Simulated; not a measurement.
# Ge2V2CaNiBaTb2O5, PBE: a self-consistent calculation at fixed positions

Program: an electronic-structure code (development build), plane waves with its own PAW datasets. The cell is a stack of two films. It was generated, and needn't be a real material.

## Input

Lengths are in Å, energies in eV and positions fractional. Keys for the starting density, mixing and convergence are left out.

```yaml
crystal:
  lattice:
    - [4.080318, 0.000893, 0.014069]
    - [1.06897, -5.858196, 0.007799]
    - [0.036752, -0.007343, 10.901293]
  atoms:
    - { symbol: Ge, position: [0.527012, 0.554513, 0.334716] }
    - { symbol: Ge, position: [0.851033, 0.879387, 0.053578] }
    - { symbol: V, position: [0.897233, 0.760261, 0.298274] }
    - { symbol: V, position: [0.462893, 0.646716, 0.098969] }
    - { symbol: Ca, position: [0.18253, 0.210078, 0.199231] }
    - { symbol: Ni, position: [0.362575, 0.819274, 0.529654] }
    - { symbol: Ba, position: [0.870955, 0.326736, 0.519543] }
    - { symbol: Tb, position: [0.392677, 0.334589, 0.82766] }
    - { symbol: Tb, position: [0.910198, 0.830693, 0.722474] }
    - { symbol: O, position: [0.391503, 0.606634, 0.699741] }
    - { symbol: O, position: [0.414936, 0.074536, 0.701703] }
    - { symbol: O, position: [0.932292, 0.558437, 0.857402] }
    - { symbol: O, position: [0.899518, 0.087694, 0.853575] }
    - { symbol: O, position: [0.930879, 0.832533, 0.508688] }
kpoints:
  mp_grid: { grid: [5, 3, 2], shift: [0.0, 0.5, 0.0] }
magnetization:
  spin_polarized: false
scf:
  occupations: { method: fermi_dirac }
  lower_state_search: "off"
hamiltonian:
  pseudopotentials: { kind: paw }
  xc: pbe
basis:
  ecutwfc: 420
```

## Result

- Free energy: -50737.6536 eV per cell, -3624.1181 eV per atom (its zero depends on the PAW datasets)
- Energy extrapolated to zero smearing: -50736.8109 eV per cell
- Valence electrons: 160
- k-points at the start of the run: 16
- Spin: not polarised

Electrons near each atom are the smooth valence density's integral over a sphere (radii in Å: Ge 1.40, V 1.40, Ca 1.40, Ni 1.38, Ba 1.40, Tb 1.40, O 0.95). The spheres may overlap, only waves up to 11 Å⁻¹ are summed, and the values aren't ionic charges.

| Atom | Electrons |
|---|---|
| Ge 1 | 13.43 |
| Ge 2 | 12.89 |
| V 3 | 12.16 |
| V 4 | 11.97 |
| Ca 5 | 8.40 |
| Ni 6 | 17.83 |
| Ba 7 | 7.44 |
| Tb 8 | 17.17 |
| Tb 9 | 17.20 |
| O 10 | 5.64 |
| O 11 | 5.63 |
| O 12 | 5.59 |
| O 13 | 5.58 |
| O 14 | 5.65 |

Long-wave Fourier components of the smooth valence density, as its integral over the cell times exp(-iG·r), in electrons:

| h k l | d, Å | Re | Im |
|---|---|---|---|
| 0 0 1 | 10.901 | -7.78 | 14.8 |
| 0 1 0 | 5.858 | -0.59 | 39.0 |
| 0 0 2 | 5.450 | -16.8 | -1.92 |
| 0 1 1 | 5.163 | 8.10 | -5.35 |
| 0 1 -1 | 5.157 | -13.4 | -25.8 |
| 1 0 0 | 4.014 | -3.66 | 0.81 |
| 0 1 2 | 3.993 | 30.2 | -8.74 |
| 0 1 -2 | 3.988 | -8.47 | 31.8 |
| 1 0 1 | 3.775 | 11.7 | 9.67 |
| 1 0 -1 | 3.759 | -1.12 | 4.62 |
| 0 0 3 | 3.634 | -13.9 | -13.4 |
| 1 1 0 | 3.629 | 10.3 | 16.4 |
| 1 1 1 | 3.450 | -30.7 | 17.1 |
| 1 1 -1 | 3.436 | 13.0 | 23.1 |

This state isn't known to be the ground state.
